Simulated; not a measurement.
# I6Cs2Te, r2SCAN: a self-consistent calculation at fixed positions

Program: an electronic-structure code (development build), plane waves with its own PAW datasets. The cell matches entry 1534979 of the Crystallography Open Database, at 0.986 times its volume per atom.

## Input

Lengths are in Å, energies in eV and positions fractional. Keys for the starting density, mixing and convergence are left out.

```yaml
crystal:
  lattice:
    - [0.0, 5.821844, 5.821844]
    - [5.821844, 0.0, 5.821844]
    - [5.821844, 5.821844, 0.0]
  atoms:
    - { symbol: I, position: [0.75, 0.25, 0.25] }
    - { symbol: I, position: [0.25, 0.75, 0.25] }
    - { symbol: I, position: [0.25, 0.75, 0.75] }
    - { symbol: I, position: [0.75, 0.25, 0.75] }
    - { symbol: I, position: [0.25, 0.25, 0.75] }
    - { symbol: I, position: [0.75, 0.75, 0.25] }
    - { symbol: Cs, position: [0.25, 0.25, 0.25] }
    - { symbol: Cs, position: [0.75, 0.75, 0.75] }
    - { symbol: Te, position: [0.0, 0.0, 0.0] }
kpoints:
  mp_grid: { grid: [3, 3, 3], shift: [0.0, 0.0, 0.0] }
magnetization:
  spin_polarized: false
scf:
  occupations: { method: fermi_dirac, width: 0.0133 }
  lower_state_search: "off"
hamiltonian:
  pseudopotentials: { kind: paw }
  xc: r2scan
basis:
  ecutwfc: 500
```

## Result

- Free energy: -63543.2855 eV per cell, -7060.3651 eV per atom (its zero depends on the PAW datasets)
- Energy extrapolated to zero smearing: -63543.2855 eV per cell
- Valence electrons: 136
- k-points at the start of the run: 4
- Spin: not polarised

Electrons near each atom are the smooth valence density's integral over a sphere (radii in Å: I 1.40, Cs 1.40, Te 1.40). The spheres may overlap, only waves up to 11 Å⁻¹ are summed, and the values aren't ionic charges.

| Atom | Electrons |
|---|---|
| I 1 | 15.10 |
| I 2 | 15.10 |
| I 3 | 15.10 |
| I 4 | 15.10 |
| I 5 | 15.10 |
| I 6 | 15.10 |
| Cs 7 | 6.68 |
| Cs 8 | 6.68 |
| Te 9 | 13.87 |

Long-wave Fourier components of the smooth valence density, as its integral over the cell times exp(-iG·r), in electrons:

| h k l | d, Å | Re | Im |
|---|---|---|---|
| 0 0 1 | 6.723 | 13.9 | 0.00 |
| 0 1 0 | 6.723 | 13.9 | 0.00 |
| 1 0 0 | 6.723 | 13.9 | 0.00 |
| 1 1 1 | 6.723 | 13.9 | 0.00 |
| 0 1 1 | 5.822 | 29.6 | 0.00 |
| 1 0 1 | 5.822 | 29.6 | 0.00 |
| 1 1 0 | 5.822 | 29.6 | 0.00 |
| 0 1 -1 | 4.117 | -4.37 | 0.00 |
| 1 0 -1 | 4.117 | -4.37 | 0.00 |
| 1 1 2 | 4.117 | -4.37 | 0.00 |
| 1 -1 0 | 4.117 | -4.37 | 0.00 |
| 1 2 1 | 4.117 | -4.37 | 0.00 |
| 2 1 1 | 4.117 | -4.37 | 0.00 |
| 0 1 2 | 3.511 | 10.4 | 0.00 |

This state isn't known to be the ground state.
